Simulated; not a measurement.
# YVO3, B3LYP: a self-consistent calculation at fixed positions

Program: an electronic-structure code (development build), plane waves with its own PAW datasets. The cell is a known structure type with other elements put in, at an estimated volume. It was generated, and needn't be a real material.

## Input

Lengths are in Å, energies in eV and positions fractional. Keys for the starting density, mixing and convergence are left out.

```yaml
crystal:
  lattice:
    - [3.77910339, 0.0, 0.0]
    - [0.0, 3.77910339, 0.0]
    - [0.0, 0.0, 3.77910339]
  atoms:
    - { symbol: "Y", position: [0.5, 0.5, 0.5], spin: 0.0 }
    - { symbol: V, position: [0.0, 0.0, 0.0], spin: 2.0 }
    - { symbol: O, position: [0.5, 0.0, 0.0], spin: 0.0 }
    - { symbol: O, position: [0.0, 0.5, 0.0], spin: 0.0 }
    - { symbol: O, position: [0.0, 0.0, 0.5], spin: 0.0 }
kpoints:
  mp_grid: { grid: [5, 5, 5], shift: [0, 0, 0] }
magnetization:
  spin_polarized: true
scf:
  occupations: { method: gaussian, width: 0.0175 }
hamiltonian:
  pseudopotentials: { kind: paw }
  xc: b3lyp
basis:
  ecutwfc: 420
```

## Result

- Free energy: -8492.8944 eV per cell, -1698.5789 eV per atom (its zero depends on the PAW datasets)
- Energy extrapolated to zero smearing: -8492.8944 eV per cell
- Valence electrons: 42
- k-points at the start of the run: 10
- Spin: collinear
- Total spin moment of the cell: about 2.0 μB

Electrons near each atom are the smooth valence density's integral over a sphere (radii in Å: Y 1.40, V 1.40, O 0.95). The spheres may overlap, only waves up to 11 Å⁻¹ are summed, and the values aren't ionic charges. The spin moments are the program's own, from other spheres that don't overlap.

| Atom | Electrons | Spin moment, μB |
|---|---|---|
| Y 1 | 8.58 | 0.03 |
| V 2 | 14.01 | 1.41 |
| O 3 | 5.85 | 0.03 |
| O 4 | 5.85 | 0.03 |
| O 5 | 5.85 | 0.03 |

Long-wave Fourier components of the smooth valence density, as the integral over the cell of the density times exp(-iG·r), in electrons:

| h k l | d, Å | Re | Im |
|---|---|---|---|
| 0 0 1 | 3.779 | 8.22 | 0.00 |
| 0 1 0 | 3.779 | 8.22 | 0.00 |
| 1 0 0 | 3.779 | 8.22 | 0.00 |
| 0 1 1 | 2.672 | 7.97 | 0.00 |
| 0 1 -1 | 2.672 | 7.85 | 0.00 |
| 1 0 1 | 2.672 | 7.85 | 0.00 |
| 1 0 -1 | 2.672 | 7.97 | 0.00 |
| 1 1 0 | 2.672 | 7.85 | 0.00 |
| 1 -1 0 | 2.672 | 7.97 | 0.00 |
| 1 1 1 | 2.182 | -7.38 | 0.00 |
| 1 1 -1 | 2.182 | -7.38 | 0.00 |
| 1 -1 1 | 2.182 | -7.38 | 0.00 |
| 1 -1 -1 | 2.182 | -7.29 | 0.00 |
| 0 0 2 | 1.890 | 16.3 | 0.00 |

This state isn't known to be the ground state. A hybrid can settle in a wrong state on a partly filled d or f shell, so these values are doubtful.
